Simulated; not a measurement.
# Si8Rh8Gd4, PBE: a self-consistent calculation at fixed positions

Program: an electronic-structure code (development build), plane waves with its own PAW datasets. The cell is a slab in vacuum. It was generated, and needn't be a real material.

## Input

Lengths are in Å, energies in eV and positions fractional. Keys for the starting density, mixing and convergence are left out.

```yaml
crystal:
  lattice:
    - [6.080501, 0.0, 0.0]
    - [-2.820009, -5.411813, 0.0]
    - [0.0, 0.0, 20.661369]
  atoms:
    - { symbol: Si, position: [0.696887, 0.547966, 0.034022] }
    - { symbol: Si, position: [0.223545, 0.982092, 0.313475] }
    - { symbol: Si, position: [0.355478, 0.863368, 0.032137] }
    - { symbol: Si, position: [0.886923, 0.351246, 0.325172] }
    - { symbol: Si, position: [0.895252, 0.873056, 0.176872] }
    - { symbol: Si, position: [0.368498, 0.326995, 0.45476] }
    - { symbol: Si, position: [0.209219, 0.493455, 0.165306] }
    - { symbol: Si, position: [0.724679, 0.988748, 0.458904] }
    - { symbol: Rh, position: [0.040825, 0.183496, 0.248043] }
    - { symbol: Rh, position: [0.551775, 0.66817, 0.530395] }
    - { symbol: Rh, position: [0.573865, 0.685309, 0.104523] }
    - { symbol: Rh, position: [0.036451, 0.16179, 0.386595] }
    - { symbol: Rh, position: [0.090556, 0.708133, 0.25472] }
    - { symbol: Rh, position: [0.526467, 0.161559, 0.524824] }
    - { symbol: Rh, position: [0.073886, 0.670798, 0.102417] }
    - { symbol: Rh, position: [0.531042, 0.149709, 0.377822] }
    - { symbol: Gd, position: [0.063814, 0.191553, 0.03886] }
    - { symbol: Gd, position: [0.535782, 0.66179, 0.306975] }
    - { symbol: Gd, position: [0.491715, 0.161991, 0.182095] }
    - { symbol: Gd, position: [0.015806, 0.646551, 0.461625] }
kpoints:
  mp_grid: { grid: [4, 4, 1], shift: [0.0, 0.0, 0.0] }
magnetization:
  spin_polarized: false
scf:
  occupations: { method: fermi_dirac }
  lower_state_search: "off"
hamiltonian:
  pseudopotentials: { kind: paw }
  xc: pbe
basis:
  ecutwfc: 420
```

## Result

- Free energy: -93616.8798 eV per cell, -4680.8440 eV per atom (its zero depends on the PAW datasets)
- Energy extrapolated to zero smearing: -93614.9319 eV per cell
- Valence electrons: 240
- k-points at the start of the run: 10
- Spin: not polarised

Electrons near each atom are the smooth valence density's integral over a sphere (radii in Å: Si 1.40, Rh 1.40, Gd 1.40). The spheres may overlap, only waves up to 11 Å⁻¹ are summed, and the values aren't ionic charges.

| Atom | Electrons |
|---|---|
| Si 1 | 3.83 |
| Si 2 | 5.00 |
| Si 3 | 3.42 |
| Si 4 | 4.11 |
| Si 5 | 3.76 |
| Si 6 | 3.84 |
| Si 7 | 4.05 |
| Si 8 | 3.76 |
| Rh 9 | 16.64 |
| Rh 10 | 16.18 |
| Rh 11 | 16.78 |
| Rh 12 | 16.74 |
| Rh 13 | 16.80 |
| Rh 14 | 16.25 |
| Rh 15 | 16.77 |
| Rh 16 | 16.70 |
| Gd 17 | 15.76 |
| Gd 18 | 15.74 |
| Gd 19 | 15.76 |
| Gd 20 | 15.70 |

Long-wave Fourier components of the smooth valence density, as its integral over the cell times exp(-iG·r), in electrons:

| h k l | d, Å | Re | Im |
|---|---|---|---|
| 0 0 1 | 20.661 | -29.9 | -130 |
| 0 0 2 | 10.331 | 19.9 | -11.0 |
| 0 0 3 | 6.887 | -19.7 | -22.3 |
| 0 1 0 | 5.412 | 3.48 | 1.77 |
| 1 0 0 | 5.392 | -2.49 | -10.4 |
| 0 1 1 | 5.235 | -6.33 | 5.25 |
| 0 1 -1 | 5.235 | -5.44 | 15.4 |
| 1 0 1 | 5.218 | 10.9 | -26.4 |
| 1 0 -1 | 5.218 | 38.3 | 1.43 |
| 1 -1 0 | 5.208 | 2.53 | -1.08 |
| 0 0 4 | 5.165 | 17.4 | -28.9 |
| 1 -1 1 | 5.050 | 10.1 | 10.7 |
| 1 -1 -1 | 5.050 | 9.80 | 11.0 |
| 0 1 2 | 4.794 | 17.8 | 14.6 |

This state isn't known to be the ground state.
